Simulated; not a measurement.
# Si4Ni4La2, PBE: a self-consistent calculation at fixed positions

Program: an electronic-structure code (development build), plane waves with its own PAW datasets. The cell is a known structure type with other elements put in, at an estimated volume. It was generated, and needn't be a real material.

## Input

Lengths are in Å, energies in eV and positions fractional. Keys for the starting density, mixing and convergence are left out.

```yaml
crystal:
  lattice:
    - [0.0, 4.052609, 0.0]
    - [4.141223, 0.0, 0.0]
    - [2.070612, 2.026305, -10.284136]
  atoms:
    - { symbol: Si, position: [0.606, 0.356, 0.288] }
    - { symbol: Si, position: [0.394, 0.644, 0.712] }
    - { symbol: Ni, position: [0.9629, 0.7129, 0.5742] }
    - { symbol: Ni, position: [0.0371, 0.2871, 0.4258] }
    - { symbol: Ni, position: [0.4619, 0.2119, 0.5762] }
    - { symbol: Ni, position: [0.5381, 0.7881, 0.4238] }
    - { symbol: La, position: [0.165, 0.915, 0.17] }
    - { symbol: La, position: [0.835, 0.085, 0.83] }
    - { symbol: Si, position: [0.716, 0.466, 0.068] }
    - { symbol: Si, position: [0.284, 0.534, 0.932] }
kpoints:
  mp_grid: { grid: [5, 5, 2], shift: [0.0, 0.0, 0.0] }
magnetization:
  spin_polarized: false
scf:
  occupations: { method: fermi_dirac, width: 0.056 }
  lower_state_search: "off"
hamiltonian:
  pseudopotentials: { kind: paw }
  xc: pbe
basis:
  ecutwfc: 420
```

## Result

- Free energy: -38406.8427 eV per cell, -3840.6843 eV per atom (its zero depends on the PAW datasets)
- Energy extrapolated to zero smearing: -38406.7895 eV per cell
- Valence electrons: 110
- k-points at the start of the run: 26
- Spin: not polarised

Electrons near each atom are the smooth valence density's integral over a sphere (radii in Å: Si 1.40, Ni 1.38, La 1.40). The spheres may overlap, only waves up to 11 Å⁻¹ are summed, and the values aren't ionic charges.

| Atom | Electrons |
|---|---|
| Si 1 | 3.56 |
| Si 2 | 3.56 |
| Ni 3 | 17.55 |
| Ni 4 | 17.55 |
| Ni 5 | 17.54 |
| Ni 6 | 17.54 |
| La 7 | 8.29 |
| La 8 | 8.29 |
| Si 9 | 3.65 |
| Si 10 | 3.65 |

Long-wave Fourier components of the smooth valence density, as its integral over the cell times exp(-iG·r), in electrons:

| h k l | d, Å | Re | Im |
|---|---|---|---|
| 0 0 1 | 10.284 | -48.0 | 0.00 |
| 0 0 2 | 5.142 | 28.7 | 0.00 |
| 0 1 0 | 4.060 | 4.29 | 0.00 |
| 0 1 1 | 4.060 | 4.29 | 0.00 |
| 1 0 0 | 3.976 | 2.25 | 0.00 |
| 1 0 1 | 3.976 | -2.25 | 0.00 |
| 0 1 2 | 3.545 | -0.37 | 0.00 |
| 0 1 -1 | 3.545 | -0.38 | 0.00 |
| 1 0 2 | 3.489 | -6.49 | 0.00 |
| 1 0 -1 | 3.489 | 6.49 | 0.00 |
| 0 0 3 | 3.428 | -15.7 | 0.00 |
| 0 1 3 | 2.918 | -6.87 | 0.00 |
| 0 1 -2 | 2.918 | -6.88 | 0.00 |
| 1 0 -2 | 2.887 | 4.27 | 0.00 |

This state isn't known to be the ground state.
